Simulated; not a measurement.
# BiKS2Er2Ge2In2, r2SCAN: a self-consistent calculation at fixed positions

Program: an electronic-structure code (development build), plane waves with its own PAW datasets. The cell is a stack of two films. It was generated, and needn't be a real material.

## Input

Lengths are in Å, energies in eV and positions fractional. Keys for the starting density, mixing and convergence are left out.

```yaml
crystal:
  lattice:
    - [4.181199, 0.039822, 0.024652]
    - [-0.957742, 7.759051, 0.020804]
    - [0.050345, 0.029777, 8.555542]
  atoms:
    - { symbol: Bi, position: [0.357891, 0.373641, 0.042735] }
    - { symbol: K, position: [0.092639, 0.8499, 0.249813] }
    - { symbol: S, position: [0.414691, 0.534753, 0.336791] }
    - { symbol: S, position: [0.734479, 0.156561, 0.160094] }
    - { symbol: Er, position: [0.052051, 0.359461, 0.566135] }
    - { symbol: Er, position: [0.551608, 0.049842, 0.83367] }
    - { symbol: Ge, position: [0.061723, 0.951621, 0.572535] }
    - { symbol: Ge, position: [0.541476, 0.459858, 0.826508] }
    - { symbol: In, position: [0.068532, 0.701086, 0.817447] }
    - { symbol: In, position: [0.55785, 0.71114, 0.558471] }
kpoints:
  mp_grid: { grid: [4, 3, 2], shift: [0.0, 0.5, 0.5] }
magnetization:
  spin_polarized: false
scf:
  occupations: { method: fermi_dirac, width: 0.0102 }
  lower_state_search: standard
hamiltonian:
  pseudopotentials: { kind: paw }
  xc: r2scan
basis:
  ecutwfc: 500
```

## Result

- Free energy: -59788.5846 eV per cell, -5978.8585 eV per atom (its zero depends on the PAW datasets)
- Energy extrapolated to zero smearing: -59788.5667 eV per cell
- Valence electrons: 134
- k-points at the start of the run: 12
- Spin: not polarised

Electrons near each atom are the smooth valence density's integral over a sphere (radii in Å: Bi 1.40, K 1.40, S 1.32, Er 1.40, Ge 1.40, In 1.40). The spheres may overlap, only waves up to 11 Å⁻¹ are summed, and the values aren't ionic charges.

| Atom | Electrons |
|---|---|
| Bi 1 | 13.21 |
| K 2 | 7.88 |
| S 3 | 5.38 |
| S 4 | 5.23 |
| Er 5 | 19.92 |
| Er 6 | 19.92 |
| Ge 7 | 12.93 |
| Ge 8 | 13.66 |
| In 9 | 11.52 |
| In 10 | 11.60 |

Long-wave Fourier components of the smooth valence density, as its integral over the cell times exp(-iG·r), in electrons:

| h k l | d, Å | Re | Im |
|---|---|---|---|
| 0 0 1 | 8.555 | -7.25 | 37.8 |
| 0 1 0 | 7.768 | -7.07 | -4.97 |
| 0 1 1 | 5.770 | 0.60 | -9.90 |
| 0 1 -1 | 5.731 | 0.71 | -12.1 |
| 0 0 2 | 4.277 | 3.09 | -2.14 |
| 1 0 0 | 4.154 | -5.65 | -11.8 |
| 0 2 0 | 3.884 | 13.5 | 19.4 |
| 1 -1 0 | 3.849 | 4.10 | 3.15 |
| 0 1 2 | 3.758 | -18.5 | -9.14 |
| 1 0 1 | 3.756 | -33.8 | -4.48 |
| 0 1 -2 | 3.736 | -2.95 | -13.6 |
| 1 0 -1 | 3.719 | -24.5 | 11.7 |
| 0 2 1 | 3.546 | 11.8 | 0.71 |
| 0 2 -1 | 3.527 | 2.93 | -25.6 |

This state isn't known to be the ground state.
